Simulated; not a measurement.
# Yb4Sb4Ag4Ni, PBE: a self-consistent calculation at fixed positions

Program: an electronic-structure code (development build), plane waves with its own PAW datasets. The cell is a crystal's, with a point defect. It was generated, and needn't be a real material.

## Input

Lengths are in Å, energies in eV and positions fractional. Keys for the starting density, mixing and convergence are left out.

```yaml
crystal:
  lattice:
    - [7.720734, -0.000643, 0.008448]
    - [-0.000385, 4.733306, 0.021608]
    - [0.009226, 0.039421, 8.642404]
  atoms:
    - { symbol: Yb, position: [0.024913, 0.247678, 0.687262] }
    - { symbol: Yb, position: [0.488679, 0.732198, 0.188905] }
    - { symbol: Yb, position: [0.512957, 0.240195, 0.800192] }
    - { symbol: Yb, position: [0.963597, 0.752462, 0.303679] }
    - { symbol: Sb, position: [0.251962, 0.269715, 0.392659] }
    - { symbol: Sb, position: [0.241618, 0.765225, 0.910114] }
    - { symbol: Sb, position: [0.767049, 0.238945, 0.103597] }
    - { symbol: Sb, position: [0.72618, 0.810224, 0.603994] }
    - { symbol: Ag, position: [0.134004, 0.244654, 0.070391] }
    - { symbol: Ag, position: [0.365011, 0.743739, 0.5603] }
    - { symbol: Ag, position: [0.641251, 0.231637, 0.433039] }
    - { symbol: Ag, position: [0.851973, 0.771637, 0.933967] }
    - { symbol: Ni, position: [0.957728, 0.200069, 0.423627] }
kpoints:
  mp_grid: { grid: [3, 4, 2], shift: [0.0, 0.5, 0.0] }
magnetization:
  spin_polarized: false
scf:
  occupations: { method: fermi_dirac }
  lower_state_search: "off"
hamiltonian:
  pseudopotentials: { kind: paw }
  xc: pbe
basis:
  ecutwfc: 420
```

## Result

- Free energy: -117325.2381 eV per cell, -9025.0183 eV per atom (its zero depends on the PAW datasets)
- Energy extrapolated to zero smearing: -117325.0650 eV per cell
- Valence electrons: 250
- k-points at the start of the run: 12
- Spin: not polarised

Electrons near each atom are the smooth valence density's integral over a sphere (radii in Å: Yb 1.40, Sb 1.40, Ag 1.40, Ni 1.38). The spheres may overlap, only waves up to 11 Å⁻¹ are summed, and the values aren't ionic charges.

| Atom | Electrons |
|---|---|
| Yb 1 | 22.13 |
| Yb 2 | 21.99 |
| Yb 3 | 21.99 |
| Yb 4 | 22.16 |
| Sb 5 | 13.29 |
| Sb 6 | 13.17 |
| Sb 7 | 13.20 |
| Sb 8 | 13.23 |
| Ag 9 | 18.05 |
| Ag 10 | 18.04 |
| Ag 11 | 18.18 |
| Ag 12 | 18.04 |
| Ni 13 | 18.14 |

Long-wave Fourier components of the smooth valence density, as its integral over the cell times exp(-iG·r), in electrons:

| h k l | d, Å | Re | Im |
|---|---|---|---|
| 0 0 1 | 8.642 | -15.6 | -10.3 |
| 1 0 0 | 7.721 | 15.4 | 7.53 |
| 1 0 1 | 5.764 | 3.72 | -14.2 |
| 1 0 -1 | 5.752 | -5.53 | 5.96 |
| 0 1 0 | 4.733 | 13.3 | -16.1 |
| 0 0 2 | 4.321 | 5.37 | 8.89 |
| 0 1 1 | 4.167 | 10.5 | 20.0 |
| 0 1 -1 | 4.135 | -18.9 | 11.9 |
| 1 -1 0 | 4.036 | 6.52 | 27.5 |
| 1 1 0 | 4.035 | 6.46 | -8.28 |
| 2 0 0 | 3.860 | 31.8 | 7.77 |
| 1 0 2 | 3.774 | 5.96 | 11.7 |
| 1 0 -2 | 3.767 | 11.2 | -11.6 |
| 1 1 1 | 3.669 | -16.3 | 1.37 |

This state isn't known to be the ground state.
